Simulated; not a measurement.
# Cr6Pt2, r2SCAN: a self-consistent calculation at fixed positions

Program: an electronic-structure code (development build), plane waves with its own PAW datasets. The cell is a crystal's, with a point defect. It was generated, and needn't be a real material.

## Input

Lengths are in Å, energies in eV and positions fractional. Keys for the starting density, mixing and convergence are left out.

```yaml
crystal:
  lattice:
    - [4.717899, 0.00259, -0.013916]
    - [0.00259, 4.646892, -0.057742]
    - [-0.013916, -0.057742, 4.690575]
  atoms:
    - { symbol: Cr, position: [0.222851, 0.040975, 0.521442] }
    - { symbol: Cr, position: [0.538484, 0.749943, 0.02729] }
    - { symbol: Cr, position: [0.76985, 0.000205, 0.508112] }
    - { symbol: Cr, position: [0.522719, 0.261433, 0.953561] }
    - { symbol: Cr, position: [0.983583, 0.47139, 0.771709] }
    - { symbol: Pt, position: [0.987327, 0.505906, 0.262955] }
    - { symbol: Pt, position: [0.030252, 0.981714, 0.018078] }
    - { symbol: Cr, position: [0.518989, 0.505651, 0.525151] }
kpoints:
  mp_grid: { grid: [4, 4, 4], shift: [0.0, 0.0, 0.0] }
magnetization:
  spin_polarized: false
scf:
  occupations: { method: fermi_dirac }
  lower_state_search: "off"
hamiltonian:
  pseudopotentials: { kind: paw }
  xc: r2scan
basis:
  ecutwfc: 500
```

## Result

- Free energy: -45366.4787 eV per cell, -5670.8098 eV per atom (its zero depends on the PAW datasets)
- Energy extrapolated to zero smearing: -45366.3001 eV per cell
- Valence electrons: 120
- k-points at the start of the run: 36
- Spin: not polarised

Electrons near each atom are the smooth valence density's integral over a sphere (radii in Å: Cr 1.40, Pt 1.40). The spheres may overlap, only waves up to 11 Å⁻¹ are summed, and the values aren't ionic charges.

| Atom | Electrons |
|---|---|
| Cr 1 | 13.89 |
| Cr 2 | 13.77 |
| Cr 3 | 13.87 |
| Cr 4 | 13.82 |
| Cr 5 | 14.06 |
| Pt 6 | 17.49 |
| Pt 7 | 17.51 |
| Cr 8 | 13.80 |

Long-wave Fourier components of the smooth valence density, as the integral over the cell of the density times exp(-iG·r), in electrons:

| h k l | d, Å | Re | Im |
|---|---|---|---|
| 1 0 0 | 4.718 | 9.13 | 5.60 |
| 0 0 1 | 4.689 | 2.64 | 0.99 |
| 0 1 0 | 4.646 | -1.11 | -2.47 |
| 0 1 -1 | 3.342 | -6.42 | 2.89 |
| 1 0 -1 | 3.336 | -0.54 | 5.96 |
| 1 0 1 | 3.316 | 0.00 | -5.45 |
| 1 1 0 | 3.312 | 0.41 | -5.74 |
| 1 -1 0 | 3.309 | 6.66 | -4.45 |
| 0 1 1 | 3.260 | 8.02 | 4.21 |
| 1 1 -1 | 2.733 | 1.31 | -2.57 |
| 1 -1 1 | 2.721 | -0.32 | -1.36 |
| 1 -1 -1 | 2.687 | -5.50 | -4.16 |
| 1 1 1 | 2.678 | -0.84 | 2.62 |
| 2 0 0 | 2.359 | 30.5 | -8.52 |

This state isn't known to be the ground state. Spin polarisation was switched off, and a magnetic state may lie much lower.
